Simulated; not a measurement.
# O8S2Yb2Rb2, LDA: a self-consistent calculation at fixed positions

Program: an electronic-structure code (development build), plane waves with its own PAW datasets. The cell is a known structure type with other elements put in, at an estimated volume. It was generated, and needn't be a real material.

## Input

Lengths are in Å, energies in eV and positions fractional. Keys for the starting density, mixing and convergence are left out.

```yaml
crystal:
  lattice:
    - [5.397266, 0.0, 0.0]
    - [-2.698633, 4.67417, 0.0]
    - [0.0, 0.0, 9.062444]
  atoms:
    - { symbol: O, position: [0.5979, 0.9425, 0.9538] }
    - { symbol: O, position: [0.6554, 0.5979, 0.4538] }
    - { symbol: O, position: [0.0575, 0.6554, 0.9538] }
    - { symbol: O, position: [0.4021, 0.0575, 0.4538] }
    - { symbol: O, position: [0.3446, 0.4021, 0.9538] }
    - { symbol: O, position: [0.9425, 0.3446, 0.4538] }
    - { symbol: S, position: [0.3333, 0.6667, 0.9007] }
    - { symbol: S, position: [0.6666, 0.3333, 0.4007] }
    - { symbol: Yb, position: [0.3333, 0.6667, 0.5134] }
    - { symbol: Yb, position: [0.6666, 0.3333, 0.0134] }
    - { symbol: Rb, position: [0.0, 0.0, 0.1938] }
    - { symbol: Rb, position: [0.0, 0.0, 0.6938] }
    - { symbol: O, position: [0.3333, 0.6667, 0.731] }
    - { symbol: O, position: [0.6666, 0.3333, 0.231] }
kpoints:
  mp_grid: { grid: [4, 4, 2], shift: [0.0, 0.0, 0.5] }
magnetization:
  spin_polarized: false
scf:
  occupations: { method: fermi_dirac, width: 0.1239 }
  lower_state_search: "off"
hamiltonian:
  pseudopotentials: { kind: paw }
  xc: lda
basis:
  ecutwfc: 420
```

## Result

- Free energy: -39645.0181 eV per cell, -2831.7870 eV per atom (its zero depends on the PAW datasets)
- Energy extrapolated to zero smearing: -39644.8831 eV per cell
- Valence electrons: 126
- k-points at the start of the run: 16
- Spin: not polarised

Electrons near each atom are the smooth valence density's integral over a sphere (radii in Å: O 0.95, S 1.32, Yb 1.40, Rb 1.40). The spheres may overlap, only waves up to 11 Å⁻¹ are summed, and the values aren't ionic charges.

| Atom | Electrons |
|---|---|
| O 1 | 5.90 |
| O 2 | 5.90 |
| O 3 | 5.90 |
| O 4 | 5.90 |
| O 5 | 5.90 |
| O 6 | 5.90 |
| S 7 | 9.09 |
| S 8 | 9.09 |
| Yb 9 | 22.96 |
| Yb 10 | 22.96 |
| Rb 11 | 7.48 |
| Rb 12 | 7.48 |
| O 13 | 5.93 |
| O 14 | 5.93 |

Long-wave Fourier components of the smooth valence density, as its integral over the cell times exp(-iG·r), in electrons:

| h k l | d, Å | Re | Im |
|---|---|---|---|
| 0 1 0 | 4.674 | -21.5 | 0.00 |
| 1 0 0 | 4.674 | -21.6 | -0.01 |
| 1 -1 0 | 4.674 | -21.6 | -0.01 |
| 0 0 2 | 4.531 | 48.4 | 7.39 |
| 0 1 1 | 4.154 | -16.9 | -23.5 |
| 0 1 -1 | 4.154 | 16.9 | -23.5 |
| 1 0 1 | 4.154 | 16.9 | 23.5 |
| 1 0 -1 | 4.154 | -16.9 | 23.5 |
| 1 -1 1 | 4.154 | -16.9 | -23.5 |
| 1 -1 -1 | 4.154 | 16.9 | -23.5 |
| 0 1 2 | 3.253 | -23.7 | -6.56 |
| 0 1 -2 | 3.253 | -23.7 | 6.56 |
| 1 0 2 | 3.253 | -23.7 | -6.57 |
| 1 0 -2 | 3.253 | -23.7 | 6.56 |

This state isn't known to be the ground state.
